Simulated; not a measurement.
# Sr2BiN2, r2SCAN: a self-consistent calculation at fixed positions

Program: an electronic-structure code (development build), plane waves with its own PAW datasets. The cell is a crystal's, with a point defect. It was generated, and needn't be a real material.

## Input

Lengths are in Å, energies in eV and positions fractional. Keys for the starting density, mixing and convergence are left out.

```yaml
crystal:
  lattice:
    - [0.008398, 4.124911, 0.003424]
    - [4.137428, 0.008398, 0.02865]
    - [2.024869, 2.060914, -6.875842]
  atoms:
    - { symbol: Sr, position: [0.352781, 0.360149, 0.313684] }
    - { symbol: Sr, position: [0.662442, 0.653173, 0.678513] }
    - { symbol: Bi, position: [0.025613, 0.994435, 0.991666] }
    - { symbol: "N", position: [0.127126, 0.135685, 0.711602] }
    - { symbol: "N", position: [0.838037, 0.849858, 0.300767] }
kpoints:
  mp_grid: { grid: [5, 5, 3], shift: [0.0, 0.0, 0.5] }
magnetization:
  spin_polarized: false
scf:
  occupations: { method: gaussian, width: 0.0121 }
  lower_state_search: "off"
hamiltonian:
  pseudopotentials: { kind: paw }
  xc: r2scan
basis:
  ecutwfc: 500
```

## Result

- Free energy: -20291.5709 eV per cell, -4058.3142 eV per atom (its zero depends on the PAW datasets)
- Energy extrapolated to zero smearing: -20291.5707 eV per cell
- Valence electrons: 45
- k-points at the start of the run: 38
- Spin: not polarised

Electrons near each atom are the smooth valence density's integral over a sphere (radii in Å: Sr 1.40, Bi 1.40, N 1.02). The spheres may overlap, only waves up to 11 Å⁻¹ are summed, and the values aren't ionic charges.

| Atom | Electrons |
|---|---|
| Sr 1 | 8.00 |
| Sr 2 | 8.02 |
| Bi 3 | 13.14 |
| N 4 | 4.82 |
| N 5 | 4.68 |

Long-wave Fourier components of the smooth valence density, as its integral over the cell times exp(-iG·r), in electrons:

| h k l | d, Å | Re | Im |
|---|---|---|---|
| 0 0 1 | 6.891 | 3.53 | 0.58 |
| 0 1 0 | 3.978 | 7.90 | 0.92 |
| 1 0 0 | 3.954 | 8.15 | -0.76 |
| 1 0 1 | 3.950 | 8.50 | -0.66 |
| 0 1 1 | 3.947 | 9.03 | 1.01 |
| 0 0 2 | 3.446 | -4.66 | 1.10 |
| 0 1 -1 | 3.096 | 10.8 | -1.30 |
| 1 0 -1 | 3.072 | 10.6 | -3.44 |
| 1 0 2 | 3.067 | 10.7 | -0.76 |
| 0 1 2 | 3.053 | 10.6 | 1.40 |
| 1 1 1 | 2.927 | 23.3 | -0.34 |
| 1 -1 0 | 2.915 | 23.1 | -1.08 |
| 1 1 0 | 2.705 | 2.78 | -0.94 |
| 1 -1 1 | 2.693 | 2.13 | -1.08 |

This state isn't known to be the ground state.
